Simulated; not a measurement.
# Eu3Ga4Ni4, PBE +U: a self-consistent calculation at fixed positions

Program: an electronic-structure code (development build), plane waves with its own PAW datasets. The cell is strained, with displaced atoms. It was generated, and needn't be a real material.

## Input

Lengths are in Å, energies in eV and positions fractional. Keys for the starting density, mixing and convergence are left out.

```yaml
crystal:
  lattice:
    - [-3.694831, 3.604333, 3.70649]
    - [3.794528, -3.655331, 3.857186]
    - [3.794313, 3.754814, -3.757489]
  atoms:
    - { symbol: Eu, position: [0.992076, 0.494494, 0.491065] }
    - { symbol: Eu, position: [0.517857, 0.000795, 0.510264] }
    - { symbol: Eu, position: [0.497216, 0.503465, 0.995907] }
    - { symbol: Ga, position: [0.582278, 0.589424, 0.582261] }
    - { symbol: Ga, position: [0.432247, 0.001344, 0.002539] }
    - { symbol: Ga, position: [0.998869, 0.000492, 0.424323] }
    - { symbol: Ga, position: [0.000595, 0.424439, 0.003819] }
    - { symbol: Ni, position: [0.229355, 0.233188, 0.235297] }
    - { symbol: Ni, position: [0.759461, 0.995367, 0.992857] }
    - { symbol: Ni, position: [0.999868, 0.991194, 0.76292] }
    - { symbol: Ni, position: [0.000621, 0.758558, 0.996676] }
kpoints:
  mp_grid: { grid: [4, 4, 4], shift: [0.0, 0.5, 0.5] }
magnetization:
  spin_polarized: false
scf:
  occupations: { method: fermi_dirac, width: 0.0414 }
hamiltonian:
  pseudopotentials: { kind: paw }
  xc: pbe
  hubbard:
    projectors: all-electron-ortho-atomic
    sites:
      - { species: Eu, l: f, u_eff: 6.0 }
      - { species: Ni, l: d, u_eff: 3.33 }
basis:
  ecutwfc: 420
```

## Result

- Free energy: -64763.7839 eV per cell, -5887.6167 eV per atom (its zero depends on the PAW datasets)
- Energy extrapolated to zero smearing: -64763.7532 eV per cell
- Valence electrons: 175
- k-points at the start of the run: 32
- Spin: not polarised

Electrons near each atom are the smooth valence density's integral over a sphere (radii in Å: Eu 1.40, Ga 1.40, Ni 1.38). The spheres may overlap, only waves up to 11 Å⁻¹ are summed, and the values aren't ionic charges.

| Atom | Electrons |
|---|---|
| Eu 1 | 14.63 |
| Eu 2 | 14.64 |
| Eu 3 | 14.63 |
| Ga 4 | 12.13 |
| Ga 5 | 12.25 |
| Ga 6 | 12.13 |
| Ga 7 | 12.17 |
| Ni 8 | 17.75 |
| Ni 9 | 17.95 |
| Ni 10 | 17.86 |
| Ni 11 | 17.82 |

Eigenvalues of the Hubbard occupation matrices (for one spin):

- Eu 1 4f: 0.01 0.02 0.02 0.03 1.00 1.00 1.00
- Eu 2 4f: 0.01 0.02 0.02 0.02 1.00 1.00 1.00
- Eu 3 4f: 0.01 0.02 0.02 0.03 1.00 1.00 1.00
- Ni 8 3d: 0.87 0.88 0.89 0.91 0.92
- Ni 9 3d: 0.88 0.89 0.89 0.91 0.92
- Ni 10 3d: 0.88 0.89 0.89 0.91 0.91
- Ni 11 3d: 0.88 0.88 0.90 0.91 0.91

Long-wave Fourier components of the smooth valence density, as its integral over the cell times exp(-iG·r), in electrons:

| h k l | d, Å | Re | Im |
|---|---|---|---|
| 0 1 0 | 5.428 | 24.8 | 1.95 |
| 0 0 1 | 5.353 | 24.8 | 1.52 |
| 0 1 -1 | 5.311 | 25.3 | -1.02 |
| 1 0 -1 | 5.285 | 24.5 | 0.22 |
| 1 0 0 | 5.236 | 24.8 | 2.98 |
| 1 -1 0 | 5.211 | 23.8 | 2.31 |
| 1 -1 -1 | 3.792 | 1.83 | -1.77 |
| 1 1 -1 | 3.781 | 4.60 | 0.52 |
| 1 -1 1 | 3.678 | 2.68 | 0.23 |
| 0 1 1 | 3.128 | -11.8 | 11.1 |
| 0 2 -1 | 3.102 | -6.77 | -9.72 |
| 1 1 0 | 3.100 | -11.3 | 9.62 |
| 1 0 -2 | 3.087 | -8.49 | 8.64 |
| 1 -2 0 | 3.085 | -8.32 | 8.35 |

This state isn't known to be the ground state.
